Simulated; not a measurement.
# N2Th2, r2SCAN: a self-consistent calculation at fixed positions

Program: an electronic-structure code (development build), plane waves with its own PAW datasets. The cell is a crystal's, with a point defect. It was generated, and needn't be a real material.

## Input

Lengths are in Å, energies in eV and positions fractional. Keys for the starting density, mixing and convergence are left out.

```yaml
crystal:
  lattice:
    - [-0.051407, 4.083708, 0.063253]
    - [4.204751, -0.051407, 0.054205]
    - [1.985839, 1.910157, -6.766643]
  atoms:
    - { symbol: "N", position: [0.235573, 0.737734, 0.509684] }
    - { symbol: "N", position: [0.740506, 0.290436, 0.502015] }
    - { symbol: Th, position: [0.386637, 0.399593, 0.288828] }
    - { symbol: Th, position: [0.637553, 0.639821, 0.689453] }
kpoints:
  mp_grid: { grid: [5, 5, 3], shift: [0.0, 0.5, 0.5] }
magnetization:
  spin_polarized: false
scf:
  occupations: { method: fermi_dirac, width: 0.0225 }
  lower_state_search: "off"
hamiltonian:
  pseudopotentials: { kind: paw }
  xc: r2scan
basis:
  ecutwfc: 500
```

## Result

- Free energy: -27263.0978 eV per cell, -6815.7744 eV per atom (its zero depends on the PAW datasets)
- Energy extrapolated to zero smearing: -27263.0975 eV per cell
- Valence electrons: 34
- k-points at the start of the run: 38
- Spin: not polarised

Electrons near each atom are the smooth valence density's integral over a sphere (radii in Å: N 1.02, Th 1.40). The spheres may overlap, only waves up to 11 Å⁻¹ are summed, and the values aren't ionic charges.

| Atom | Electrons |
|---|---|
| N 1 | 4.87 |
| N 2 | 4.89 |
| Th 3 | 8.46 |
| Th 4 | 8.59 |

Long-wave Fourier components of the smooth valence density, as its integral over the cell times exp(-iG·r), in electrons:

| h k l | d, Å | Re | Im |
|---|---|---|---|
| 0 0 1 | 6.821 | -15.3 | -0.01 |
| 0 1 0 | 4.047 | -10.0 | 1.23 |
| 0 1 1 | 3.986 | -3.73 | 0.07 |
| 1 0 0 | 3.944 | -7.99 | 0.66 |
| 1 0 1 | 3.877 | -4.99 | 0.01 |
| 0 0 2 | 3.411 | 0.41 | -1.66 |
| 0 1 -1 | 3.128 | 8.74 | -1.45 |
| 1 0 -1 | 3.086 | 7.05 | -1.03 |
| 0 1 2 | 3.046 | 7.07 | 0.19 |
| 1 0 2 | 2.991 | 7.33 | 0.43 |
| 1 -1 0 | 2.966 | 0.65 | -0.79 |
| 1 1 1 | 2.891 | -0.11 | -0.55 |
| 1 -1 -1 | 2.724 | 4.18 | 1.33 |
| 1 -1 1 | 2.716 | 4.62 | 0.64 |

This state isn't known to be the ground state.
